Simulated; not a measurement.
# Th4Se8, a composed functional: a self-consistent calculation at fixed positions

Program: an electronic-structure code (development build), plane waves with its own PAW datasets. The cell matches entry 9009201 of the Crystallography Open Database, at 1.018 times its volume per atom.

## Input

Lengths are in Å, energies in eV and positions fractional. Keys for the starting density, mixing and convergence are left out.

```yaml
crystal:
  lattice:
    - [9.11649735, 0.0, 0.0]
    - [0.0, 7.654076, 0.0]
    - [0.0, 0.0, 4.44559999]
  atoms:
    - { symbol: Th, position: [0.125, 0.25, 0.25] }
    - { symbol: Th, position: [0.875, 0.75, 0.75] }
    - { symbol: Th, position: [0.625, 0.25, 0.75] }
    - { symbol: Th, position: [0.375, 0.75, 0.25] }
    - { symbol: Se, position: [0.07, 0.88, 0.25] }
    - { symbol: Se, position: [0.93, 0.12, 0.75] }
    - { symbol: Se, position: [0.57, 0.62, 0.75] }
    - { symbol: Se, position: [0.43, 0.38, 0.25] }
    - { symbol: Se, position: [0.82, 0.47, 0.25] }
    - { symbol: Se, position: [0.18, 0.53, 0.75] }
    - { symbol: Se, position: [0.32, 0.03, 0.75] }
    - { symbol: Se, position: [0.68, 0.97, 0.25] }
kpoints:
  mp_grid: { grid: [2, 3, 4], shift: [0.0, 0.0, 0.5] }
magnetization:
  spin_polarized: false
scf:
  occupations: { method: fermi_dirac, width: 0.0776 }
  lower_state_search: "off"
hamiltonian:
  pseudopotentials: { kind: paw }
  xc: { exchange: { pbe: 0.24, rpw86: 0.76 }, correlation: pbe }
basis:
  ecutwfc: 420
```

## Result

- Free energy: -97205.3687 eV per cell, -8100.4474 eV per atom (its zero depends on the PAW datasets)
- Energy extrapolated to zero smearing: -97205.3682 eV per cell
- Valence electrons: 176
- k-points at the start of the run: 8
- Spin: not polarised

Electrons near each atom are the smooth valence density's integral over a sphere (radii in Å: Th 1.40, Se 1.40). The spheres may overlap, only waves up to 11 Å⁻¹ are summed, and the values aren't ionic charges.

| Atom | Electrons |
|---|---|
| Th 1 | 8.47 |
| Th 2 | 8.47 |
| Th 3 | 8.47 |
| Th 4 | 8.47 |
| Se 5 | 15.25 |
| Se 6 | 15.25 |
| Se 7 | 15.25 |
| Se 8 | 15.25 |
| Se 9 | 15.06 |
| Se 10 | 15.06 |
| Se 11 | 15.06 |
| Se 12 | 15.06 |

Long-wave Fourier components of the smooth valence density, as its integral over the cell times exp(-iG·r), in electrons:

| h k l | d, Å | Re | Im |
|---|---|---|---|
| 1 1 0 | 5.862 | 13.9 | 0.00 |
| 1 -1 0 | 5.862 | 13.9 | 0.00 |
| 2 0 0 | 4.558 | 0.15 | 0.00 |
| 1 0 1 | 3.996 | 7.54 | 0.00 |
| 1 0 -1 | 3.996 | -7.54 | 0.00 |
| 2 1 0 | 3.916 | 10.8 | 0.00 |
| 2 -1 0 | 3.916 | -10.8 | 0.00 |
| 0 2 0 | 3.827 | 27.0 | 0.00 |
| 1 1 1 | 3.542 | 11.7 | 0.00 |
| 1 1 -1 | 3.542 | -11.7 | 0.00 |
| 1 -1 1 | 3.542 | -11.7 | 0.00 |
| 1 -1 -1 | 3.542 | 11.7 | 0.00 |
| 1 2 0 | 3.529 | 4.53 | 0.00 |
| 1 -2 0 | 3.529 | -4.53 | 0.00 |

This state isn't known to be the ground state.
